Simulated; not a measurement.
# Mg4Se4N2Li6, a composed functional: a self-consistent calculation at fixed positions

Program: an electronic-structure code (development build), plane waves with its own PAW datasets. The cell is a stack of two films. It was generated, and needn't be a real material.

## Input

Lengths are in Å, energies in eV and positions fractional. Keys for the starting density, mixing and convergence are left out.

```yaml
crystal:
  lattice:
    - [3.706309, 0.0008, 0.001366]
    - [0.946536, 3.551836, -0.003234]
    - [0.007046, -0.019316, 19.17032]
  atoms:
    - { symbol: Mg, position: [0.470842, 0.789527, 0.040294] }
    - { symbol: Mg, position: [0.750389, 0.144119, 0.18435] }
    - { symbol: Mg, position: [0.107615, 0.476673, 0.346102] }
    - { symbol: Mg, position: [0.46594, 0.783703, 0.492158] }
    - { symbol: Se, position: [0.123604, 0.424066, 0.110886] }
    - { symbol: Se, position: [0.470838, 0.788022, 0.270108] }
    - { symbol: Se, position: [0.72348, 0.121417, 0.420583] }
    - { symbol: Se, position: [0.148035, 0.414768, 0.566113] }
    - { symbol: "N", position: [0.011824, 0.634794, 0.71862] }
    - { symbol: "N", position: [0.506947, 0.638179, 0.879736] }
    - { symbol: Li, position: [0.035584, 0.149559, 0.715401] }
    - { symbol: Li, position: [0.5589, 0.136187, 0.889986] }
    - { symbol: Li, position: [0.515593, 0.63441, 0.772471] }
    - { symbol: Li, position: [0.025092, 0.650489, 0.946803] }
    - { symbol: Li, position: [0.520085, 0.641428, 0.662319] }
    - { symbol: Li, position: [0.012925, 0.603693, 0.832121] }
kpoints:
  mp_grid: { grid: [5, 5, 1], shift: [0.5, 0.0, 0.5] }
magnetization:
  spin_polarized: false
scf:
  occupations: { method: gaussian, width: 0.107 }
  lower_state_search: "off"
hamiltonian:
  pseudopotentials: { kind: paw }
  xc: { exchange: r2scan, correlation: pbesol }
basis:
  ecutwfc: 500
```

## Result

- Free energy: -31664.3470 eV per cell, -1979.0217 eV per atom (its zero depends on the PAW datasets)
- Energy extrapolated to zero smearing: -31664.3316 eV per cell
- Valence electrons: 132
- k-points at the start of the run: 13
- Spin: not polarised

Electrons near each atom are the smooth valence density's integral over a sphere (radii in Å: Mg 1.40, Se 1.40, N 1.02, Li 1.40). The spheres may overlap, only waves up to 11 Å⁻¹ are summed, and the values aren't ionic charges.

| Atom | Electrons |
|---|---|
| Mg 1 | 8.92 |
| Mg 2 | 9.01 |
| Mg 3 | 8.94 |
| Mg 4 | 9.22 |
| Se 5 | 15.33 |
| Se 6 | 15.29 |
| Se 7 | 15.37 |
| Se 8 | 15.11 |
| N 9 | 4.75 |
| N 10 | 4.75 |
| Li 11 | 3.78 |
| Li 12 | 3.70 |
| Li 13 | 3.29 |
| Li 14 | 2.85 |
| Li 15 | 2.94 |
| Li 16 | 3.28 |

Long-wave Fourier components of the smooth valence density, as its integral over the cell times exp(-iG·r), in electrons:

| h k l | d, Å | Re | Im |
|---|---|---|---|
| 0 0 1 | 19.170 | -12.9 | -25.1 |
| 0 0 2 | 9.585 | 5.01 | -4.46 |
| 0 0 3 | 6.390 | -9.51 | -6.47 |
| 0 0 4 | 4.793 | -3.86 | -7.95 |
| 0 0 5 | 3.834 | -11.8 | -0.20 |
| 1 0 0 | 3.581 | -7.04 | -8.47 |
| 0 1 0 | 3.552 | -17.1 | 8.33 |
| 1 0 1 | 3.521 | 2.68 | 6.66 |
| 1 0 -1 | 3.519 | -6.44 | -9.73 |
| 0 1 -1 | 3.494 | 2.05 | 17.2 |
| 0 1 1 | 3.491 | -6.97 | -2.03 |
| 1 0 2 | 3.356 | -17.7 | -19.0 |
| 1 0 -2 | 3.353 | 13.9 | 8.67 |
| 0 1 -2 | 3.333 | 7.54 | -18.2 |

This state isn't known to be the ground state.
